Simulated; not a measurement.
# Sc6Sb2Fe, PBE: a self-consistent calculation at fixed positions

Program: an electronic-structure code (development build), plane waves with its own PAW datasets. The cell is strained, with displaced atoms. It was generated, and needn't be a real material.

## Input

Lengths are in Å, energies in eV and positions fractional. Keys for the starting density, mixing and convergence are left out.

```yaml
crystal:
  lattice:
    - [3.795821, 6.555228, 0.013517]
    - [-3.805662, 6.560909, -0.005608]
    - [0.009924, 0.00237, 3.990635]
  atoms:
    - { symbol: Sc, position: [0.266359, 0.729782, 0.997833] }
    - { symbol: Sc, position: [0.749132, 0.027302, 0.017613] }
    - { symbol: Sc, position: [0.014762, 0.244351, 0.037365] }
    - { symbol: Sb, position: [0.319402, 0.335444, 0.983687] }
    - { symbol: Sb, position: [0.659396, 0.673862, 0.018265] }
    - { symbol: Sc, position: [0.617378, 0.400472, 0.489188] }
    - { symbol: Sc, position: [0.406034, 0.00624, 0.507323] }
    - { symbol: Sc, position: [0.999977, 0.608683, 0.49612] }
    - { symbol: Fe, position: [0.990666, 0.997348, 0.487468] }
kpoints:
  mp_grid: { grid: [3, 3, 5], shift: [0.5, 0.0, 0.5] }
magnetization:
  spin_polarized: false
scf:
  occupations: { method: fermi_dirac }
  lower_state_search: "off"
hamiltonian:
  pseudopotentials: { kind: paw }
  xc: pbe
basis:
  ecutwfc: 420
```

## Result

- Free energy: -30268.8677 eV per cell, -3363.2075 eV per atom (its zero depends on the PAW datasets)
- Energy extrapolated to zero smearing: -30268.7020 eV per cell
- Valence electrons: 112
- k-points at the start of the run: 23
- Spin: not polarised

Electrons near each atom are the smooth valence density's integral over a sphere (radii in Å: Sc 1.40, Sb 1.40, Fe 1.40). The spheres may overlap, only waves up to 11 Å⁻¹ are summed, and the values aren't ionic charges.

| Atom | Electrons |
|---|---|
| Sc 1 | 9.56 |
| Sc 2 | 9.62 |
| Sc 3 | 9.60 |
| Sb 4 | 13.40 |
| Sb 5 | 13.35 |
| Sc 6 | 9.49 |
| Sc 7 | 9.47 |
| Sc 8 | 9.47 |
| Fe 9 | 15.57 |

Long-wave Fourier components of the smooth valence density, as its integral over the cell times exp(-iG·r), in electrons:

| h k l | d, Å | Re | Im |
|---|---|---|---|
| 0 1 0 | 6.581 | 5.04 | -1.03 |
| 1 0 0 | 6.572 | 5.26 | 0.30 |
| 1 1 0 | 6.558 | 5.41 | 0.65 |
| 0 0 1 | 3.991 | 8.21 | -4.14 |
| 1 -1 0 | 3.801 | 15.9 | 2.73 |
| 1 2 0 | 3.792 | 16.2 | 1.41 |
| 2 1 0 | 3.787 | 16.9 | 7.43 |
| 1 0 1 | 3.419 | -8.55 | -5.34 |
| 0 1 -1 | 3.418 | -11.4 | -0.05 |
| 1 1 1 | 3.411 | -12.8 | -2.61 |
| 1 1 -1 | 3.407 | -8.06 | 0.52 |
| 0 1 1 | 3.407 | -11.6 | -2.02 |
| 1 0 -1 | 3.404 | -14.8 | -0.28 |
| 0 2 0 | 3.291 | 5.16 | -4.25 |

This state isn't known to be the ground state.
